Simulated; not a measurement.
# Sr2N, PBE: a self-consistent calculation at fixed positions

Program: an electronic-structure code (development build), plane waves with its own PAW datasets. The cell matches entry 1535927 of the Crystallography Open Database, at 1.046 times its volume per atom.

## Input

Lengths are in Å, energies in eV and positions fractional. Keys for the starting density, mixing and convergence are left out.

```yaml
crystal:
  lattice:
    - [1.909816, 3.307898, 0.0]
    - [-1.909816, 3.307898, 0.0]
    - [-1.909816, 1.102629, 6.62935]
  atoms:
    - { symbol: Sr, position: [0.2639, 0.4722, 0.7917] }
    - { symbol: Sr, position: [0.7361, 0.5278, 0.2083] }
    - { symbol: "N", position: [0.0, 0.0, 0.0] }
kpoints:
  mp_grid: { grid: [6, 6, 3], shift: [0.0, 0.5, 0.5] }
magnetization:
  spin_polarized: false
scf:
  occupations: { method: fermi_dirac }
  lower_state_search: "off"
hamiltonian:
  pseudopotentials: { kind: paw }
  xc: pbe
basis:
  ecutwfc: 420
```

## Result

- Free energy: -7474.0387 eV per cell, -2491.3462 eV per atom (its zero depends on the PAW datasets)
- Energy extrapolated to zero smearing: -7474.0180 eV per cell
- Valence electrons: 25
- k-points at the start of the run: 33
- Spin: not polarised

Electrons near each atom are the smooth valence density's integral over a sphere (radii in Å: Sr 1.40, N 1.02). The spheres may overlap, only waves up to 11 Å⁻¹ are summed, and the values aren't ionic charges.

| Atom | Electrons |
|---|---|
| Sr 1 | 8.13 |
| Sr 2 | 8.13 |
| N 3 | 4.69 |

Long-wave Fourier components of the smooth valence density, as its integral over the cell times exp(-iG·r), in electrons:

| h k l | d, Å | Re | Im |
|---|---|---|---|
| 0 0 1 | 6.629 | 9.14 | 0.00 |
| 0 0 2 | 3.315 | -5.01 | 0.00 |
| 1 1 0 | 3.263 | 2.99 | 0.00 |
| 0 1 1 | 3.263 | 2.98 | 0.00 |
| 1 0 0 | 3.263 | 2.99 | 0.00 |
| 0 1 0 | 3.139 | -5.97 | 0.00 |
| 1 0 -1 | 3.139 | -5.97 | 0.00 |
| 1 1 1 | 3.139 | -5.97 | 0.00 |
| 1 1 -1 | 2.754 | 11.2 | 0.00 |
| 0 1 2 | 2.754 | 11.2 | 0.00 |
| 1 0 1 | 2.754 | 11.2 | 0.00 |
| 0 1 -1 | 2.543 | -0.24 | 0.00 |
| 1 0 -2 | 2.543 | -0.24 | 0.00 |
| 1 1 2 | 2.543 | -0.24 | 0.00 |

This state isn't known to be the ground state.
